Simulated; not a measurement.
# Tm2Cs2Se6Zn2, PBE: a self-consistent calculation at fixed positions

Program: an electronic-structure code (development build), plane waves with its own PAW datasets. The cell is strained, with displaced atoms. It was generated, and needn't be a real material.

## Input

Lengths are in Å, energies in eV and positions fractional. Keys for the starting density, mixing and convergence are left out.

```yaml
crystal:
  lattice:
    - [4.270876, -0.058597, 0.183086]
    - [2.248414, -7.897018, -0.041443]
    - [-0.482607, -0.181819, -11.013091]
  atoms:
    - { symbol: Tm, position: [0.005097, 0.006709, 0.997674] }
    - { symbol: Tm, position: [0.008457, 0.998534, 0.507361] }
    - { symbol: Cs, position: [0.771368, 0.51665, 0.755809] }
    - { symbol: Cs, position: [0.284435, 0.471514, 0.245695] }
    - { symbol: Se, position: [0.412446, 0.241533, 0.941412] }
    - { symbol: Se, position: [0.617253, 0.775685, 0.441034] }
    - { symbol: Se, position: [0.632896, 0.769426, 0.055603] }
    - { symbol: Se, position: [0.360462, 0.244272, 0.558363] }
    - { symbol: Se, position: [0.074862, 0.891212, 0.749593] }
    - { symbol: Se, position: [0.942899, 0.117084, 0.251845] }
    - { symbol: Zn, position: [0.46699, 0.078034, 0.753473] }
    - { symbol: Zn, position: [0.528994, 0.918076, 0.247956] }
kpoints:
  mp_grid: { grid: [5, 3, 2], shift: [0.5, 0.0, 0.0] }
magnetization:
  spin_polarized: false
scf:
  occupations: { method: fermi_dirac }
  lower_state_search: "off"
hamiltonian:
  pseudopotentials: { kind: paw }
  xc: pbe
basis:
  ecutwfc: 420
```

## Result

- Free energy: -76631.9875 eV per cell, -6385.9990 eV per atom (its zero depends on the PAW datasets)
- Energy extrapolated to zero smearing: -76631.5377 eV per cell
- Valence electrons: 184
- k-points at the start of the run: 16
- Spin: not polarised

Electrons near each atom are the smooth valence density's integral over a sphere (radii in Å: Tm 1.40, Cs 1.40, Se 1.40, Zn 1.40). The spheres may overlap, only waves up to 11 Å⁻¹ are summed, and the values aren't ionic charges.

| Atom | Electrons |
|---|---|
| Tm 1 | 20.81 |
| Tm 2 | 20.80 |
| Cs 3 | 6.70 |
| Cs 4 | 6.69 |
| Se 5 | 15.08 |
| Se 6 | 15.06 |
| Se 7 | 15.03 |
| Se 8 | 15.01 |
| Se 9 | 15.10 |
| Se 10 | 15.04 |
| Zn 11 | 11.27 |
| Zn 12 | 11.28 |

Long-wave Fourier components of the smooth valence density, as its integral over the cell times exp(-iG·r), in electrons:

| h k l | d, Å | Re | Im |
|---|---|---|---|
| 0 0 1 | 10.977 | 0.82 | 1.55 |
| 0 1 0 | 7.862 | 76.1 | -1.90 |
| 0 1 1 | 6.501 | 9.75 | -0.01 |
| 0 1 -1 | 6.288 | -10.8 | -1.60 |
| 0 0 2 | 5.489 | 20.5 | -0.23 |
| 0 1 2 | 4.577 | 14.3 | -0.22 |
| 0 1 -2 | 4.428 | 13.6 | 0.57 |
| 1 1 0 | 4.141 | 3.38 | -1.45 |
| 1 0 0 | 4.078 | 3.09 | -1.46 |
| 1 1 -1 | 3.975 | 17.6 | 1.27 |
| 1 0 -1 | 3.944 | -19.4 | 2.50 |
| 0 2 0 | 3.931 | 8.91 | 4.33 |
| 1 1 1 | 3.781 | -14.3 | 3.74 |
| 0 2 1 | 3.743 | -3.02 | -0.58 |

This state isn't known to be the ground state.
